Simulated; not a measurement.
# Hg3Y, r2SCAN: a self-consistent calculation at fixed positions

Program: an electronic-structure code (development build), plane waves with its own PAW datasets. The cell is a known structure type with other elements put in, then strained and with its atoms displaced. It was generated, and needn't be a real material.

## Input

Lengths are in Å, energies in eV and positions fractional. Keys for the starting density, mixing and convergence are left out.

```yaml
crystal:
  lattice:
    - [4.526422, 0.051629, 0.070279]
    - [0.051629, 4.489481, 0.047213]
    - [0.070279, 0.047213, 4.430424]
  atoms:
    - { symbol: Hg, position: [0.985833, 0.548952, 0.392181] }
    - { symbol: Hg, position: [0.508295, 0.045095, 0.391472] }
    - { symbol: Hg, position: [0.450257, 0.439131, 0.957352] }
    - { symbol: "Y", position: [0.034009, 0.0957, 0.019618] }
kpoints:
  mp_grid: { grid: [4, 4, 4], shift: [0.5, 0.0, 0.0] }
magnetization:
  spin_polarized: false
scf:
  occupations: { method: fermi_dirac }
  lower_state_search: "off"
hamiltonian:
  pseudopotentials: { kind: paw }
  xc: r2scan
basis:
  ecutwfc: 500
```

## Result

- Free energy: -45342.1223 eV per cell, -11335.5306 eV per atom (its zero depends on the PAW datasets)
- Energy extrapolated to zero smearing: -45342.0874 eV per cell
- Valence electrons: 71
- k-points at the start of the run: 32
- Spin: not polarised

Electrons near each atom are the smooth valence density's integral over a sphere (radii in Å: Hg 1.40, Y 1.40). The spheres may overlap, only waves up to 11 Å⁻¹ are summed, and the values aren't ionic charges.

| Atom | Electrons |
|---|---|
| Hg 1 | 18.76 |
| Hg 2 | 18.81 |
| Hg 3 | 18.88 |
| Y 4 | 9.18 |

Long-wave Fourier components of the smooth valence density, as the integral over the cell of the density times exp(-iG·r), in electrons:

| h k l | d, Å | Re | Im |
|---|---|---|---|
| 1 0 0 | 4.524 | -7.88 | -4.31 |
| 0 1 0 | 4.488 | -8.52 | -9.88 |
| 0 0 1 | 4.428 | -2.04 | -16.8 |
| 1 1 0 | 3.222 | -11.4 | 11.6 |
| 1 0 1 | 3.215 | -4.55 | -10.6 |
| 0 1 1 | 3.185 | -6.14 | -12.1 |
| 1 -1 0 | 3.151 | -6.60 | -6.80 |
| 0 1 -1 | 3.120 | -8.23 | -4.11 |
| 1 0 -1 | 3.116 | -8.63 | -2.52 |
| 1 1 1 | 2.652 | 29.4 | 14.4 |
| 1 -1 1 | 2.576 | 26.4 | 21.3 |
| 1 1 -1 | 2.561 | 25.3 | -15.7 |
| 1 -1 -1 | 2.559 | 33.7 | -9.17 |
| 2 0 0 | 2.262 | 29.0 | 4.64 |

This state isn't known to be the ground state.
